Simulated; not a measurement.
# PdI2Cs2Br4, a composed functional: a self-consistent calculation at fixed positions

Program: an electronic-structure code (development build), plane waves with its own PAW datasets. The cell is a slab in vacuum. It was generated, and needn't be a real material.

## Input

Lengths are in Å, energies in eV and positions fractional. Keys for the starting density, mixing and convergence are left out.

```yaml
crystal:
  lattice:
    - [7.571129, 0.0, 0.0]
    - [2.714019, 6.892577, 0.0]
    - [0.0, 0.0, 21.45364592]
  atoms:
    - { symbol: Pd, position: [0.222317, 0.229717, 0.50148973] }
    - { symbol: I, position: [0.423583, 0.428223, 0.39620305] }
    - { symbol: I, position: [0.042845, 0.048332, 0.60379695] }
    - { symbol: Cs, position: [0.590674, 0.60315, 0.57413323] }
    - { symbol: Cs, position: [0.857848, 0.861241, 0.43212853] }
    - { symbol: Br, position: [0.106284, 0.529234, 0.56003163] }
    - { symbol: Br, position: [0.514733, 0.136168, 0.56425051] }
    - { symbol: Br, position: [0.331835, 0.934395, 0.44444183] }
    - { symbol: Br, position: [0.928661, 0.34699, 0.44602148] }
kpoints:
  mp_grid: { grid: [3, 3, 1], shift: [0.5, 0.5, 0.0] }
magnetization:
  spin_polarized: false
scf:
  occupations: { method: gaussian, width: 0.0326 }
  lower_state_search: "off"
hamiltonian:
  pseudopotentials: { kind: paw }
  xc: { exchange: r2scan, correlation: pbe }
efield:
  axis: 3
  dipole_correction: true
basis:
  ecutwfc: 500
```

## Result

- Free energy: -44589.5293 eV per cell, -4954.3921 eV per atom (its zero depends on the PAW datasets)
- Energy extrapolated to zero smearing: -44589.5293 eV per cell
- Valence electrons: 98
- k-points at the start of the run: 5
- Spin: not polarised

Electrons near each atom are the smooth valence density's integral over a sphere (radii in Å: Pd 1.40, I 1.40, Cs 1.40, Br 1.40). The spheres may overlap, only waves up to 11 Å⁻¹ are summed, and the values aren't ionic charges.

| Atom | Electrons |
|---|---|
| Pd 1 | 17.26 |
| I 2 | 14.98 |
| I 3 | 14.97 |
| Cs 4 | 6.68 |
| Cs 5 | 6.68 |
| Br 6 | 6.15 |
| Br 7 | 6.12 |
| Br 8 | 6.17 |
| Br 9 | 6.16 |

Long-wave Fourier components of the smooth valence density, as its integral over the cell times exp(-iG·r), in electrons:

| h k l | d, Å | Re | Im |
|---|---|---|---|
| 0 0 1 | 21.454 | -86.1 | 1.06 |
| 0 0 2 | 10.727 | 55.5 | -1.62 |
| 0 0 3 | 7.151 | -19.1 | 1.43 |
| 1 0 0 | 7.045 | 3.68 | -24.0 |
| 0 1 0 | 6.893 | 1.91 | -23.9 |
| 1 0 1 | 6.693 | -4.54 | 33.2 |
| 1 0 -1 | 6.693 | -2.78 | 10.6 |
| 0 1 1 | 6.562 | -2.13 | 33.3 |
| 0 1 -1 | 6.562 | -1.64 | 10.5 |
| 1 1 0 | 6.189 | -1.59 | -2.97 |
| 1 1 1 | 5.946 | 15.5 | 4.97 |
| 1 1 -1 | 5.946 | -4.81 | 2.31 |
| 1 0 2 | 5.888 | 4.70 | -33.2 |
| 1 0 -2 | 5.888 | 2.49 | -0.48 |

This state isn't known to be the ground state.
